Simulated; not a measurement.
# Ti2Se2, r2SCAN: a self-consistent calculation at fixed positions

Program: an electronic-structure code (development build), plane waves with its own PAW datasets. The cell is a known structure type with other elements put in, at an estimated volume. It was generated, and needn't be a real material.

## Input

Lengths are in Å, energies in eV and positions fractional. Keys for the starting density, mixing and convergence are left out.

```yaml
crystal:
  lattice:
    - [5.57770912, 2.78885456, 2.78885456]
    - [2.78885456, 5.57770912, 2.78885456]
    - [2.78885456, 2.78885456, 5.57770912]
  atoms:
    - { symbol: Ti, position: [0.0, 0.0, 0.0], spin: 2.0 }
    - { symbol: Ti, position: [0.5, 0.5, 0.5], spin: -2.0 }
    - { symbol: Se, position: [0.25, 0.25, 0.25] }
    - { symbol: Se, position: [0.75, 0.75, 0.75] }
kpoints:
  mp_grid: { grid: [5, 5, 5], shift: [0.5, 0.5, 0.5] }
magnetization:
  spin_polarized: true
scf:
  occupations: { method: fermi_dirac, width: 0.0293 }
hamiltonian:
  pseudopotentials: { kind: paw }
  xc: r2scan
basis:
  ecutwfc: 500
```

## Result

- Free energy: -15969.2094 eV per cell, -3992.3023 eV per atom (its zero depends on the PAW datasets)
- Energy extrapolated to zero smearing: -15969.2084 eV per cell
- Valence electrons: 56
- k-points at the start of the run: 19
- Spin: collinear
- Total spin moment of the cell: about 0.0 μB

Electrons near each atom are the smooth valence density's integral over a sphere (radii in Å: Ti 1.40, Se 1.40). The spheres may overlap, only waves up to 11 Å⁻¹ are summed, and the values aren't ionic charges. The spin moments are the program's own, from other spheres that don't overlap.

| Atom | Electrons | Spin moment, μB |
|---|---|---|
| Ti 1 | 10.59 | 1.54 |
| Ti 2 | 10.59 | -1.54 |
| Se 3 | 15.16 | 0.00 |
| Se 4 | 15.16 | 0.00 |

Long-wave Fourier components of the smooth valence density, as the integral over the cell of the density times exp(-iG·r), in electrons:

| h k l | d, Å | Re | Im |
|---|---|---|---|
| 0 1 1 | 3.220 | -7.50 | 0.00 |
| 2 2 2 | 3.220 | -7.44 | 0.00 |
| 1 0 1 | 3.220 | -7.50 | 0.00 |
| 1 1 0 | 3.220 | -7.50 | 0.00 |
| 1 1 2 | 2.789 | 34.5 | 0.00 |
| 1 2 1 | 2.789 | 34.5 | 0.00 |
| 2 1 1 | 2.789 | 34.5 | 0.00 |
| 1 0 -1 | 1.972 | 24.8 | 0.00 |
| 2 3 3 | 1.972 | 25.1 | 0.00 |
| 3 3 2 | 1.972 | 25.1 | 0.00 |
| 0 1 -1 | 1.972 | 24.8 | 0.00 |
| 1 -1 0 | 1.972 | 24.8 | 0.00 |
| 3 2 3 | 1.972 | 25.1 | 0.00 |
| 0 0 2 | 1.682 | -5.36 | 0.00 |

This state isn't known to be the ground state.
